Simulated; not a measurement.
# LuIr2Sn, a composed functional: a self-consistent calculation at fixed positions

Program: an electronic-structure code (development build), plane waves with its own PAW datasets. The cell is a known structure type with other elements put in, then strained and with its atoms displaced. It was generated, and needn't be a real material.

## Input

Lengths are in Å, energies in eV and positions fractional. Keys for the starting density, mixing and convergence are left out.

```yaml
crystal:
  lattice:
    - [-0.027369, 3.268316, 3.26955]
    - [3.210111, -0.027512, 3.269693]
    - [3.200099, 3.258448, -0.017501]
  atoms:
    - { symbol: Lu, position: [0.514646, 0.499194, 0.488708] }
    - { symbol: Ir, position: [0.276141, 0.265971, 0.22811] }
    - { symbol: Ir, position: [0.769368, 0.719036, 0.757201] }
    - { symbol: Sn, position: [0.00593, 0.015173, 0.009086] }
kpoints:
  mp_grid: { grid: [5, 5, 5], shift: [0.0, 0.0, 0.5] }
magnetization:
  spin_polarized: false
scf:
  occupations: { method: fermi_dirac, width: 0.0374 }
  lower_state_search: "off"
hamiltonian:
  pseudopotentials: { kind: paw }
  xc: { exchange: r2scan, correlation: pbesol }
basis:
  ecutwfc: 500
```

## Result

- Free energy: -44729.2241 eV per cell, -11182.3060 eV per atom (its zero depends on the PAW datasets)
- Energy extrapolated to zero smearing: -44729.2166 eV per cell
- Valence electrons: 73
- k-points at the start of the run: 63
- Spin: not polarised

Electrons near each atom are the smooth valence density's integral over a sphere (radii in Å: Lu 1.40, Ir 1.40, Sn 1.40). The spheres may overlap, only waves up to 11 Å⁻¹ are summed, and the values aren't ionic charges.

| Atom | Electrons |
|---|---|
| Lu 1 | 23.24 |
| Ir 2 | 16.12 |
| Ir 3 | 16.12 |
| Sn 4 | 12.43 |

Long-wave Fourier components of the smooth valence density, as its integral over the cell times exp(-iG·r), in electrons:

| h k l | d, Å | Re | Im |
|---|---|---|---|
| 1 0 0 | 3.776 | -10.2 | 1.49 |
| 0 1 0 | 3.776 | -13.4 | -1.18 |
| 0 0 1 | 3.760 | -7.47 | -1.82 |
| 1 1 1 | 3.734 | -8.00 | -1.59 |
| 1 1 0 | 3.278 | 5.37 | -0.68 |
| 1 0 1 | 3.277 | 5.22 | 0.91 |
| 0 1 1 | 3.219 | 5.08 | -1.97 |
| 0 1 -1 | 2.324 | 34.9 | -1.16 |
| 2 1 1 | 2.311 | 34.5 | -5.72 |
| 1 -1 0 | 2.310 | 34.7 | -3.77 |
| 1 0 -1 | 2.303 | 34.4 | -4.90 |
| 1 2 1 | 2.291 | 34.1 | -1.92 |
| 1 1 2 | 2.283 | 34.3 | -0.78 |
| 1 -1 1 | 1.981 | -4.89 | -0.01 |

This state isn't known to be the ground state.
